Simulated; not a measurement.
# NiF6Ba2Sr, a composed functional: a self-consistent calculation at fixed positions

Program: an electronic-structure code (development build), plane waves with its own PAW datasets. The cell is a known structure type with other elements put in, then strained and with its atoms displaced. It was generated, and needn't be a real material.

## Input

Lengths are in Å, energies in eV and positions fractional. Keys for the starting density, mixing and convergence are left out.

```yaml
crystal:
  lattice:
    - [6.15969, 0.031352, 0.005171]
    - [3.062328, 5.378294, 0.014478]
    - [3.048299, 1.796905, 5.07529]
  atoms:
    - { symbol: Ni, position: [0.497227, 0.509712, 0.488318] }
    - { symbol: F, position: [0.728179, 0.706015, 0.281761] }
    - { symbol: F, position: [0.257155, 0.711926, 0.736107] }
    - { symbol: F, position: [0.736584, 0.277423, 0.723078] }
    - { symbol: F, position: [0.25514, 0.280558, 0.73349] }
    - { symbol: F, position: [0.253182, 0.739405, 0.267237] }
    - { symbol: F, position: [0.722837, 0.297249, 0.257296] }
    - { symbol: Ba, position: [0.249881, 0.254179, 0.254393] }
    - { symbol: Ba, position: [0.734932, 0.761723, 0.760599] }
    - { symbol: Sr, position: [0.999978, 0.974854, 0.012699] }
kpoints:
  mp_grid: { grid: [4, 4, 4], shift: [0.0, 0.5, 0.0] }
magnetization:
  spin_polarized: false
scf:
  occupations: { method: fermi_dirac }
  lower_state_search: "off"
hamiltonian:
  pseudopotentials: { kind: paw }
  xc:
    exchange: { pbe: { weight: 1.0, kappa: 0.667, mu: 0.1987 } }
    correlation: pbe
basis:
  ecutwfc: 420
```

## Result

- Free energy: -26054.5362 eV per cell, -2605.4536 eV per atom (its zero depends on the PAW datasets)
- Energy extrapolated to zero smearing: -26054.4171 eV per cell
- Valence electrons: 90
- k-points at the start of the run: 32
- Spin: not polarised

Electrons near each atom are the smooth valence density's integral over a sphere (radii in Å: Ni 1.38, F 0.96, Ba 1.40, Sr 1.40). The spheres may overlap, only waves up to 11 Å⁻¹ are summed, and the values aren't ionic charges.

| Atom | Electrons |
|---|---|
| Ni 1 | 18.15 |
| F 2 | 6.72 |
| F 3 | 6.70 |
| F 4 | 6.69 |
| F 5 | 6.69 |
| F 6 | 6.72 |
| F 7 | 6.70 |
| Ba 8 | 7.35 |
| Ba 9 | 7.34 |
| Sr 10 | 8.25 |

Long-wave Fourier components of the smooth valence density, as its integral over the cell times exp(-iG·r), in electrons:

| h k l | d, Å | Re | Im |
|---|---|---|---|
| 0 0 1 | 5.069 | -13.2 | -1.71 |
| 0 1 0 | 5.056 | -16.7 | 2.12 |
| 1 0 0 | 5.043 | -12.7 | -0.47 |
| 1 1 1 | 5.038 | -14.9 | -0.19 |
| 0 1 1 | 4.384 | 24.2 | 1.55 |
| 1 1 0 | 4.380 | 23.9 | -0.57 |
| 1 0 1 | 4.360 | 23.6 | 1.22 |
| 1 0 -1 | 3.103 | 15.2 | -1.23 |
| 0 1 -1 | 3.100 | 15.5 | -1.30 |
| 1 2 1 | 3.095 | 16.8 | -1.66 |
| 1 1 2 | 3.093 | 15.3 | -0.54 |
| 1 -1 0 | 3.090 | 15.4 | -0.75 |
| 2 1 1 | 3.080 | 14.9 | 0.80 |
| 1 1 -1 | 2.647 | -5.65 | 3.20 |

This state isn't known to be the ground state.
